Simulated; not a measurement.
# Bi2Y2F8, r2SCAN: a self-consistent calculation at fixed positions

Program: an electronic-structure code (development build), plane waves with its own PAW datasets. The cell is a slab in vacuum. It was generated, and needn't be a real material.

## Input

Lengths are in Å, energies in eV and positions fractional. Keys for the starting density, mixing and convergence are left out.

```yaml
crystal:
  lattice:
    - [5.417095, 0.0, 0.0]
    - [-0.02583, 5.496037, 0.0]
    - [0.0, 0.0, 18.798322]
  atoms:
    - { symbol: Bi, position: [0.213709, 0.219938, 0.132769] }
    - { symbol: Bi, position: [0.179519, 0.703667, 0.294587] }
    - { symbol: "Y", position: [0.707141, 0.718945, 0.134968] }
    - { symbol: "Y", position: [0.701096, 0.189643, 0.296875] }
    - { symbol: F, position: [0.361592, 0.461507, 0.025835] }
    - { symbol: F, position: [0.420758, 0.536272, 0.185057] }
    - { symbol: F, position: [0.038031, 0.987696, 0.02968] }
    - { symbol: F, position: [0.981489, 0.85279, 0.188417] }
    - { symbol: F, position: [0.547955, 0.982308, 0.085975] }
    - { symbol: F, position: [0.963397, 0.362709, 0.247835] }
    - { symbol: F, position: [0.841173, 0.433969, 0.087572] }
    - { symbol: F, position: [0.413283, 0.047121, 0.244142] }
kpoints:
  mp_grid: { grid: [4, 4, 1], shift: [0.5, 0.0, 0.0] }
magnetization:
  spin_polarized: false
scf:
  occupations: { method: gaussian, width: 0.0119 }
  lower_state_search: "off"
hamiltonian:
  pseudopotentials: { kind: paw }
  xc: r2scan
basis:
  ecutwfc: 500
```

## Result

- Free energy: -39023.6507 eV per cell, -3251.9709 eV per atom (its zero depends on the PAW datasets)
- Energy extrapolated to zero smearing: -39023.6507 eV per cell
- Valence electrons: 108
- k-points at the start of the run: 8
- Spin: not polarised

Electrons near each atom are the smooth valence density's integral over a sphere (radii in Å: Bi 1.40, Y 1.40, F 0.96). The spheres may overlap, only waves up to 11 Å⁻¹ are summed, and the values aren't ionic charges.

| Atom | Electrons |
|---|---|
| Bi 1 | 12.38 |
| Bi 2 | 12.70 |
| Y 3 | 9.65 |
| Y 4 | 9.05 |
| F 5 | 6.57 |
| F 6 | 6.79 |
| F 7 | 6.59 |
| F 8 | 6.82 |
| F 9 | 6.77 |
| F 10 | 6.81 |
| F 11 | 6.76 |
| F 12 | 6.79 |

Long-wave Fourier components of the smooth valence density, as its integral over the cell times exp(-iG·r), in electrons:

| h k l | d, Å | Re | Im |
|---|---|---|---|
| 0 0 1 | 18.798 | 41.3 | -79.3 |
| 0 0 2 | 9.399 | -26.1 | -37.6 |
| 0 0 3 | 6.266 | -3.10 | -0.07 |
| 0 1 0 | 5.496 | 0.39 | -2.61 |
| 1 0 0 | 5.417 | 4.15 | -9.99 |
| 0 1 1 | 5.275 | -0.17 | -3.87 |
| 0 1 -1 | 5.275 | 0.73 | -3.54 |
| 1 0 1 | 5.205 | -7.20 | -6.37 |
| 1 0 -1 | 5.205 | 6.09 | 0.64 |
| 0 1 2 | 4.745 | -2.48 | -2.94 |
| 0 1 -2 | 4.745 | 3.16 | -2.95 |
| 0 0 4 | 4.700 | 4.83 | -18.0 |
| 1 0 2 | 4.693 | -2.38 | 5.38 |
| 1 0 -2 | 4.693 | -3.54 | 1.15 |

This state isn't known to be the ground state.
